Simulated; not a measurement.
# Hg2HSe4, r2SCAN: a self-consistent calculation at fixed positions

Program: an electronic-structure code (development build), plane waves with its own PAW datasets. The cell is a crystal's, with a point defect. It was generated, and needn't be a real material.

## Input

Lengths are in Å, energies in eV and positions fractional. Keys for the starting density, mixing and convergence are left out.

```yaml
crystal:
  lattice:
    - [0.130094, 5.521827, -0.012477]
    - [5.39965, 0.130094, 0.042355]
    - [2.722888, 2.838329, -5.617289]
  atoms:
    - { symbol: Hg, position: [0.279192, 0.763914, 0.4919] }
    - { symbol: H, position: [0.740403, 0.280658, 0.551705] }
    - { symbol: Se, position: [0.837999, 0.369076, 0.758357] }
    - { symbol: Se, position: [0.676263, 0.667775, 0.230021] }
    - { symbol: Se, position: [0.390469, 0.978456, 0.705249] }
    - { symbol: Se, position: [0.066119, 0.123343, 0.210407] }
    - { symbol: Hg, position: [0.479047, 0.460452, 0.994747] }
kpoints:
  mp_grid: { grid: [4, 4, 3], shift: [0.0, 0.0, 0.5] }
magnetization:
  spin_polarized: false
scf:
  occupations: { method: fermi_dirac, width: 0.0375 }
  lower_state_search: "off"
hamiltonian:
  pseudopotentials: { kind: paw }
  xc: r2scan
basis:
  ecutwfc: 500
```

## Result

- Free energy: -49580.0153 eV per cell, -7082.8593 eV per atom (its zero depends on the PAW datasets)
- Energy extrapolated to zero smearing: -49580.0021 eV per cell
- Valence electrons: 105
- k-points at the start of the run: 26
- Spin: not polarised

Electrons near each atom are the smooth valence density's integral over a sphere (radii in Å: Hg 1.40, H 0.66, Se 1.40). The spheres may overlap, only waves up to 11 Å⁻¹ are summed, and the values aren't ionic charges.

| Atom | Electrons |
|---|---|
| Hg 1 | 18.75 |
| H 2 | 0.47 |
| Se 3 | 15.30 |
| Se 4 | 14.91 |
| Se 5 | 14.85 |
| Se 6 | 14.84 |
| Hg 7 | 18.90 |

Long-wave Fourier components of the smooth valence density, as its integral over the cell times exp(-iG·r), in electrons:

| h k l | d, Å | Re | Im |
|---|---|---|---|
| 0 0 1 | 5.632 | 1.28 | -0.07 |
| 1 0 1 | 4.964 | -5.17 | 7.06 |
| 1 0 0 | 4.945 | -16.4 | -7.94 |
| 0 1 0 | 4.895 | -7.37 | 5.75 |
| 0 1 1 | 4.836 | -7.89 | -21.1 |
| 1 1 1 | 3.953 | 0.57 | 4.89 |
| 1 -1 0 | 3.768 | 0.59 | -5.64 |
| 1 1 0 | 3.247 | 18.9 | -38.1 |
| 1 1 2 | 3.224 | 20.6 | 43.3 |
| 1 -1 1 | 3.153 | 43.5 | -40.5 |
| 1 -1 -1 | 3.111 | 21.0 | 39.9 |
| 1 0 2 | 3.111 | -20.4 | -22.3 |
| 0 1 -1 | 3.104 | -25.2 | -17.2 |
| 1 0 -1 | 3.097 | -7.75 | 20.5 |

This state isn't known to be the ground state.
